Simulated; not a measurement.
# Cu2PZnSe4, PBE: a self-consistent calculation at fixed positions

Program: an electronic-structure code (development build), plane waves with its own PAW datasets. The cell is a known structure type with other elements put in, at an estimated volume. It was generated, and needn't be a real material.

## Input

Lengths are in Å, energies in eV and positions fractional. Keys for the starting density, mixing and convergence are left out.

```yaml
crystal:
  lattice:
    - [0.0, 5.561555, 0.0]
    - [5.561555, 0.0, 0.0]
    - [2.780778, 2.780778, -5.474728]
  atoms:
    - { symbol: Cu, position: [0.25, 0.75, 0.5] }
    - { symbol: Cu, position: [0.75, 0.25, 0.5] }
    - { symbol: P, position: [0.5, 0.5, 0.0] }
    - { symbol: Zn, position: [0.0, 0.0, 0.0] }
    - { symbol: Se, position: [0.3794, 0.3794, 0.7526] }
    - { symbol: Se, position: [0.6206, 0.132, 0.2474] }
    - { symbol: Se, position: [0.868, 0.868, 0.7526] }
    - { symbol: Se, position: [0.132, 0.6206, 0.2474] }
kpoints:
  mp_grid: { grid: [4, 4, 4], shift: [0.0, 0.0, 0.0] }
magnetization:
  spin_polarized: false
scf:
  occupations: { method: methfessel_paxton, width: 0.2921 }
  lower_state_search: "off"
hamiltonian:
  pseudopotentials: { kind: paw }
  xc: pbe
basis:
  ecutwfc: 420
```

## Result

- Free energy: -39202.6786 eV per cell, -4900.3348 eV per atom (its zero depends on the PAW datasets)
- Energy extrapolated to zero smearing: -39202.6753 eV per cell
- Valence electrons: 119
- k-points at the start of the run: 13
- Spin: not polarised

Electrons near each atom are the smooth valence density's integral over a sphere (radii in Å: Cu 1.40, P 1.39, Zn 1.40, Se 1.40). The spheres may overlap, only waves up to 11 Å⁻¹ are summed, and the values aren't ionic charges.

| Atom | Electrons |
|---|---|
| Cu 1 | 18.63 |
| Cu 2 | 18.63 |
| P 3 | 4.54 |
| Zn 4 | 11.37 |
| Se 5 | 15.15 |
| Se 6 | 15.15 |
| Se 7 | 15.15 |
| Se 8 | 15.15 |

Long-wave Fourier components of the smooth valence density, as its integral over the cell times exp(-iG·r), in electrons:

| h k l | d, Å | Re | Im |
|---|---|---|---|
| 0 0 1 | 5.475 | -19.7 | 0.00 |
| 0 1 1 | 4.959 | 5.58 | 0.00 |
| 1 0 1 | 4.959 | 5.58 | 0.00 |
| 0 1 0 | 4.959 | 5.58 | 0.00 |
| 1 0 0 | 4.959 | 5.58 | 0.00 |
| 1 -1 0 | 3.933 | -20.1 | 0.00 |
| 1 1 1 | 3.933 | -20.1 | 0.00 |
| 1 1 2 | 3.194 | 40.5 | -45.1 |
| 1 -1 1 | 3.194 | 40.5 | 45.1 |
| 1 -1 -1 | 3.194 | 40.5 | -45.1 |
| 1 1 0 | 3.194 | 40.5 | 45.1 |
| 0 1 2 | 3.051 | 7.91 | 0.00 |
| 0 1 -1 | 3.051 | 7.91 | 0.00 |
| 1 0 2 | 3.051 | 7.91 | 0.00 |

This state isn't known to be the ground state.
